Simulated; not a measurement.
# BPrPd3, r2SCAN: a self-consistent calculation at fixed positions

Program: an electronic-structure code (development build), plane waves with its own PAW datasets. The cell is strained, with displaced atoms. It was generated, and needn't be a real material.

## Input

Lengths are in Å, energies in eV and positions fractional. Keys for the starting density, mixing and convergence are left out.

```yaml
crystal:
  lattice:
    - [4.229901, -0.004507, 0.007474]
    - [-0.004507, 4.20265, 0.020787]
    - [0.007474, 0.020787, 4.223895]
  atoms:
    - { symbol: B, position: [0.504114, 0.495174, 0.522297] }
    - { symbol: Pr, position: [0.024576, 0.0024, 0.025177] }
    - { symbol: Pd, position: [0.01074, 0.4949, 0.479584] }
    - { symbol: Pd, position: [0.484588, 0.988243, 0.521343] }
    - { symbol: Pd, position: [0.498927, 0.511057, 0.9897] }
kpoints:
  mp_grid: { grid: [4, 4, 4], shift: [0.5, 0.0, 0.5] }
magnetization:
  spin_polarized: false
scf:
  occupations: { method: fermi_dirac }
  lower_state_search: standard
hamiltonian:
  pseudopotentials: { kind: paw }
  xc: r2scan
basis:
  ecutwfc: 500
```

## Result

- Free energy: -28063.3868 eV per cell, -5612.6774 eV per atom (its zero depends on the PAW datasets)
- Energy extrapolated to zero smearing: -28063.2105 eV per cell
- Valence electrons: 70
- k-points at the start of the run: 32
- Spin: not polarised

Electrons near each atom are the smooth valence density's integral over a sphere (radii in Å: B 1.15, Pr 1.40, Pd 1.40). The spheres may overlap, only waves up to 11 Å⁻¹ are summed, and the values aren't ionic charges.

| Atom | Electrons |
|---|---|
| B 1 | 3.32 |
| Pr 2 | 10.54 |
| Pd 3 | 17.65 |
| Pd 4 | 17.68 |
| Pd 5 | 17.69 |

Long-wave Fourier components of the smooth valence density, as its integral over the cell times exp(-iG·r), in electrons:

| h k l | d, Å | Re | Im |
|---|---|---|---|
| 1 0 0 | 4.230 | -8.24 | -3.68 |
| 0 0 1 | 4.224 | -8.04 | -0.01 |
| 0 1 0 | 4.202 | -8.17 | 1.40 |
| 1 0 1 | 2.994 | -5.01 | -3.97 |
| 0 1 1 | 2.994 | -4.98 | 1.49 |
| 1 -1 0 | 2.985 | -4.79 | 0.92 |
| 1 0 -1 | 2.983 | -4.84 | 5.81 |
| 1 1 0 | 2.978 | -4.69 | -3.24 |
| 0 1 -1 | 2.965 | -4.54 | -0.92 |
| 1 1 1 | 2.445 | 31.6 | 0.14 |
| 1 -1 -1 | 2.443 | 31.4 | -0.59 |
| 1 -1 1 | 2.432 | 31.3 | -0.39 |
| 1 1 -1 | 2.423 | 30.9 | -0.10 |
| 2 0 0 | 2.115 | 27.0 | -0.32 |

This state isn't known to be the ground state.
